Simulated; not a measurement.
# Cu6S6, PBE: a self-consistent calculation at fixed positions

Program: an electronic-structure code (development build), plane waves with its own PAW datasets. The cell matches entry 9000523 of the Crystallography Open Database, at 1.017 times its volume per atom.

## Input

Lengths are in Å, energies in eV and positions fractional. Keys for the starting density, mixing and convergence are left out.

```yaml
crystal:
  lattice:
    - [3.815335, 0.0, 0.0]
    - [-1.907668, 3.30418, 0.0]
    - [0.0, 0.0, 16.433758]
  atoms:
    - { symbol: Cu, position: [0.66667, 0.33333, 0.25] }
    - { symbol: Cu, position: [0.33334, 0.66667, 0.75] }
    - { symbol: Cu, position: [0.33333, 0.66667, 0.10733] }
    - { symbol: Cu, position: [0.66666, 0.33333, 0.60733] }
    - { symbol: Cu, position: [0.33333, 0.66667, 0.39267] }
    - { symbol: Cu, position: [0.66667, 0.33334, 0.89267] }
    - { symbol: S, position: [0.33333, 0.66667, 0.25] }
    - { symbol: S, position: [0.66666, 0.33333, 0.75] }
    - { symbol: S, position: [0.0, 0.0, 0.06337] }
    - { symbol: S, position: [0.0, 0.0, 0.56337] }
    - { symbol: S, position: [0.0, 0.0, 0.43663] }
    - { symbol: S, position: [0.0, 0.0, 0.93663] }
kpoints:
  mp_grid: { grid: [5, 5, 2], shift: [0.0, 0.0, 0.5] }
magnetization:
  spin_polarized: false
scf:
  occupations: { method: fermi_dirac }
  lower_state_search: "off"
hamiltonian:
  pseudopotentials: { kind: paw }
  xc: pbe
basis:
  ecutwfc: 420
```

## Result

- Free energy: -45165.9092 eV per cell, -3763.8258 eV per atom (its zero depends on the PAW datasets)
- Energy extrapolated to zero smearing: -45165.8472 eV per cell
- Valence electrons: 150
- k-points at the start of the run: 5
- Spin: not polarised

Electrons near each atom are the smooth valence density's integral over a sphere (radii in Å: Cu 1.40, S 1.32). The spheres may overlap, only waves up to 11 Å⁻¹ are summed, and the values aren't ionic charges.

| Atom | Electrons |
|---|---|
| Cu 1 | 18.84 |
| Cu 2 | 18.84 |
| Cu 3 | 18.71 |
| Cu 4 | 18.71 |
| Cu 5 | 18.71 |
| Cu 6 | 18.71 |
| S 7 | 5.61 |
| S 8 | 5.61 |
| S 9 | 5.50 |
| S 10 | 5.50 |
| S 11 | 5.50 |
| S 12 | 5.50 |

Long-wave Fourier components of the smooth valence density, as its integral over the cell times exp(-iG·r), in electrons:

| h k l | d, Å | Re | Im |
|---|---|---|---|
| 0 0 2 | 8.217 | -16.2 | 0.00 |
| 0 0 4 | 4.108 | -18.9 | 0.00 |
| 0 1 0 | 3.304 | -36.7 | 0.00 |
| 1 0 0 | 3.304 | -36.7 | 0.00 |
| 1 -1 0 | 3.304 | -36.7 | 0.00 |
| 0 1 1 | 3.239 | 11.6 | 0.00 |
| 0 1 -1 | 3.239 | -11.6 | 0.00 |
| 1 -1 1 | 3.239 | 11.6 | 0.00 |
| 1 -1 -1 | 3.239 | -11.6 | 0.00 |
| 1 0 1 | 3.239 | -11.6 | 0.00 |
| 1 0 -1 | 3.239 | 11.6 | 0.00 |
| 0 1 2 | 3.066 | 18.3 | 0.00 |
| 0 1 -2 | 3.066 | 18.3 | 0.00 |
| 1 0 2 | 3.066 | 18.3 | 0.00 |

This state isn't known to be the ground state.
